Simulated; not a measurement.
# SiTe2In2Tb2Au4, PBE: a self-consistent calculation at fixed positions

Program: an electronic-structure code (development build), plane waves with its own PAW datasets. The cell is a stack of two films. It was generated, and needn't be a real material.

## Input

Lengths are in Å, energies in eV and positions fractional. Keys for the starting density, mixing and convergence are left out.

```yaml
crystal:
  lattice:
    - [4.510953, -0.064568, -0.024284]
    - [-0.095942, 6.577462, 0.026328]
    - [-0.049306, 0.035975, 9.916714]
  atoms:
    - { symbol: Si, position: [0.744894, 0.985465, 0.179328] }
    - { symbol: Te, position: [0.241611, 0.256341, 0.063886] }
    - { symbol: Te, position: [0.249181, 0.717402, 0.306254] }
    - { symbol: In, position: [0.01052, 0.464836, 0.55309] }
    - { symbol: In, position: [0.521068, 0.951386, 0.839764] }
    - { symbol: Tb, position: [0.010977, 0.958148, 0.563195] }
    - { symbol: Tb, position: [0.508267, 0.456484, 0.84108] }
    - { symbol: Au, position: [0.503099, 0.712697, 0.559831] }
    - { symbol: Au, position: [0.011474, 0.21292, 0.848162] }
    - { symbol: Au, position: [0.512681, 0.204822, 0.554944] }
    - { symbol: Au, position: [0.002944, 0.709091, 0.841658] }
kpoints:
  mp_grid: { grid: [4, 3, 2], shift: [0.0, 0.5, 0.0] }
magnetization:
  spin_polarized: false
scf:
  occupations: { method: fermi_dirac }
  lower_state_search: "off"
hamiltonian:
  pseudopotentials: { kind: paw }
  xc: pbe
basis:
  ecutwfc: 420
```

## Result

- Free energy: -98266.6947 eV per cell, -8933.3359 eV per atom (its zero depends on the PAW datasets)
- Energy extrapolated to zero smearing: -98265.8241 eV per cell
- Valence electrons: 176
- k-points at the start of the run: 14
- Spin: not polarised

Electrons near each atom are the smooth valence density's integral over a sphere (radii in Å: Si 1.40, Te 1.40, In 1.40, Tb 1.40, Au 1.40). The spheres may overlap, only waves up to 11 Å⁻¹ are summed, and the values aren't ionic charges.

| Atom | Electrons |
|---|---|
| Si 1 | 2.64 |
| Te 2 | 14.28 |
| Te 3 | 14.05 |
| In 4 | 11.50 |
| In 5 | 11.52 |
| Tb 6 | 17.02 |
| Tb 7 | 17.08 |
| Au 8 | 17.99 |
| Au 9 | 18.15 |
| Au 10 | 17.91 |
| Au 11 | 17.93 |

Long-wave Fourier components of the smooth valence density, as its integral over the cell times exp(-iG·r), in electrons:

| h k l | d, Å | Re | Im |
|---|---|---|---|
| 0 0 1 | 9.916 | -15.2 | 55.8 |
| 0 1 0 | 6.575 | -0.23 | 0.89 |
| 0 1 1 | 5.499 | 0.09 | -21.0 |
| 0 1 -1 | 5.461 | -12.9 | -17.8 |
| 0 0 2 | 4.958 | 17.6 | 11.6 |
| 1 0 0 | 4.509 | 0.64 | -21.9 |
| 1 0 -1 | 4.121 | 23.8 | -7.77 |
| 1 0 1 | 4.089 | -4.94 | -3.17 |
| 0 1 2 | 3.973 | -6.39 | -28.2 |
| 0 1 -2 | 3.945 | 17.5 | -5.37 |
| 1 -1 0 | 3.770 | 8.06 | 2.74 |
| 1 1 0 | 3.670 | 7.31 | 6.26 |
| 1 -1 -1 | 3.539 | 9.35 | -9.04 |
| 1 -1 1 | 3.509 | 18.8 | 13.5 |

This state isn't known to be the ground state.
